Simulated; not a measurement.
# Ga4Pt2, PBEsol: a self-consistent calculation at fixed positions

Program: an electronic-structure code (development build), plane waves with its own PAW datasets. The cell is a known structure type with other elements put in, at an estimated volume. It was generated, and needn't be a real material.

## Input

Lengths are in Å, energies in eV and positions fractional. Keys for the starting density, mixing and convergence are left out.

```yaml
crystal:
  lattice:
    - [4.262621, 0.0, 0.0]
    - [-2.13131, 3.691541, 0.0]
    - [0.0, 0.0, 6.742224]
  atoms:
    - { symbol: Ga, position: [0.3333, 0.6667, 0.454] }
    - { symbol: Ga, position: [0.6666, 0.3333, 0.954] }
    - { symbol: Ga, position: [0.3333, 0.6667, 0.046] }
    - { symbol: Ga, position: [0.6667, 0.3334, 0.546] }
    - { symbol: Pt, position: [0.0, 0.0, 0.25] }
    - { symbol: Pt, position: [0.0, 0.0, 0.75] }
kpoints:
  mp_grid: { grid: [5, 5, 3], shift: [0.0, 0.0, 0.0] }
magnetization:
  spin_polarized: false
scf:
  occupations: { method: fermi_dirac }
  lower_state_search: "off"
hamiltonian:
  pseudopotentials: { kind: paw }
  xc: pbesol
basis:
  ecutwfc: 420
```

## Result

- Free energy: -39740.3105 eV per cell, -6623.3851 eV per atom (its zero depends on the PAW datasets)
- Energy extrapolated to zero smearing: -39740.2778 eV per cell
- Valence electrons: 88
- k-points at the start of the run: 24
- Spin: not polarised

Electrons near each atom are the smooth valence density's integral over a sphere (radii in Å: Ga 1.40, Pt 1.40). The spheres may overlap, only waves up to 11 Å⁻¹ are summed, and the values aren't ionic charges.

| Atom | Electrons |
|---|---|
| Ga 1 | 12.07 |
| Ga 2 | 12.07 |
| Ga 3 | 12.07 |
| Ga 4 | 12.07 |
| Pt 5 | 16.80 |
| Pt 6 | 16.80 |

Long-wave Fourier components of the smooth valence density, as its integral over the cell times exp(-iG·r), in electrons:

| h k l | d, Å | Re | Im |
|---|---|---|---|
| 1 0 0 | 3.692 | 5.58 | 0.00 |
| 0 1 0 | 3.692 | 5.58 | 0.00 |
| 1 -1 0 | 3.692 | 5.57 | -0.01 |
| 0 0 2 | 3.371 | 8.20 | 0.00 |
| 1 0 1 | 3.238 | -9.29 | 0.00 |
| 1 0 -1 | 3.238 | 9.28 | 0.00 |
| 0 1 1 | 3.238 | 9.29 | 0.00 |
| 0 1 -1 | 3.238 | -9.28 | 0.00 |
| 1 -1 1 | 3.238 | 9.28 | 0.00 |
| 1 -1 -1 | 3.238 | -9.28 | 0.00 |
| 0 1 2 | 2.489 | -31.2 | 0.00 |
| 0 1 -2 | 2.489 | -31.2 | 0.00 |
| 1 0 2 | 2.489 | -31.2 | 0.00 |
| 1 0 -2 | 2.489 | -31.2 | 0.00 |

This state isn't known to be the ground state.
